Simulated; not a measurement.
# Ca2Al2F9, r2SCAN: a self-consistent calculation at fixed positions

Program: an electronic-structure code (development build), plane waves with its own PAW datasets. The cell is a crystal's, with a point defect. It was generated, and needn't be a real material.

## Input

Lengths are in Å, energies in eV and positions fractional. Keys for the starting density, mixing and convergence are left out.

```yaml
crystal:
  lattice:
    - [4.435784, 3.199509, 0.06576]
    - [4.397441, -3.146629, 0.001493]
    - [3.102352, -0.04886, -6.749247]
  atoms:
    - { symbol: Ca, position: [0.559786, 0.44169, 0.748343] }
    - { symbol: Ca, position: [0.484719, 0.558547, 0.219967] }
    - { symbol: Al, position: [0.025653, 0.041918, 0.003409] }
    - { symbol: Al, position: [0.977549, 0.006721, 0.484554] }
    - { symbol: F, position: [0.935844, 0.062055, 0.760244] }
    - { symbol: F, position: [0.077067, 0.962054, 0.249739] }
    - { symbol: F, position: [0.754255, 0.298546, 0.038123] }
    - { symbol: F, position: [0.701778, 0.305868, 0.434079] }
    - { symbol: F, position: [0.290497, 0.659141, 0.971112] }
    - { symbol: F, position: [0.271709, 0.737764, 0.530194] }
    - { symbol: F, position: [0.80064, 0.76451, 0.096743] }
    - { symbol: F, position: [0.216231, 0.187659, 0.88225] }
    - { symbol: F, position: [0.779777, 0.763044, 0.64202] }
kpoints:
  mp_grid: { grid: [4, 4, 3], shift: [0.5, 0.5, 0.0] }
magnetization:
  spin_polarized: false
scf:
  occupations: { method: methfessel_paxton, width: 0.1294 }
  lower_state_search: "off"
hamiltonian:
  pseudopotentials: { kind: paw }
  xc: r2scan
basis:
  ecutwfc: 500
```

## Result

- Free energy: -12030.9091 eV per cell, -925.4545 eV per atom (its zero depends on the PAW datasets)
- Energy extrapolated to zero smearing: -12030.9075 eV per cell
- Valence electrons: 89
- k-points at the start of the run: 24
- Spin: not polarised

Electrons near each atom are the smooth valence density's integral over a sphere (radii in Å: Ca 1.40, Al 1.40, F 0.96). The spheres may overlap, only waves up to 11 Å⁻¹ are summed, and the values aren't ionic charges.

| Atom | Electrons |
|---|---|
| Ca 1 | 8.43 |
| Ca 2 | 8.63 |
| Al 3 | 6.18 |
| Al 4 | 3.72 |
| F 5 | 6.78 |
| F 6 | 6.86 |
| F 7 | 6.85 |
| F 8 | 6.79 |
| F 9 | 6.76 |
| F 10 | 6.78 |
| F 11 | 6.75 |
| F 12 | 6.95 |
| F 13 | 6.78 |

Long-wave Fourier components of the smooth valence density, as its integral over the cell times exp(-iG·r), in electrons:

| h k l | d, Å | Re | Im |
|---|---|---|---|
| 0 0 1 | 6.772 | 8.58 | 4.05 |
| 1 0 0 | 5.031 | 0.21 | 7.70 |
| 0 1 0 | 4.938 | -3.83 | 5.31 |
| 0 1 1 | 4.621 | 3.93 | -2.43 |
| 1 0 1 | 4.604 | 2.45 | -1.57 |
| 1 1 1 | 4.330 | -5.20 | -7.93 |
| 1 1 0 | 4.027 | 34.4 | -3.87 |
| 1 0 -1 | 3.640 | 1.66 | -4.14 |
| 0 1 -1 | 3.562 | -6.47 | -5.82 |
| 0 0 2 | 3.386 | -0.85 | -5.36 |
| 1 1 2 | 3.359 | 1.40 | 8.19 |
| 0 1 2 | 3.223 | 14.1 | 4.96 |
| 1 0 2 | 3.187 | 13.3 | -2.81 |
| 1 -1 0 | 3.172 | 16.1 | -3.29 |

This state isn't known to be the ground state.
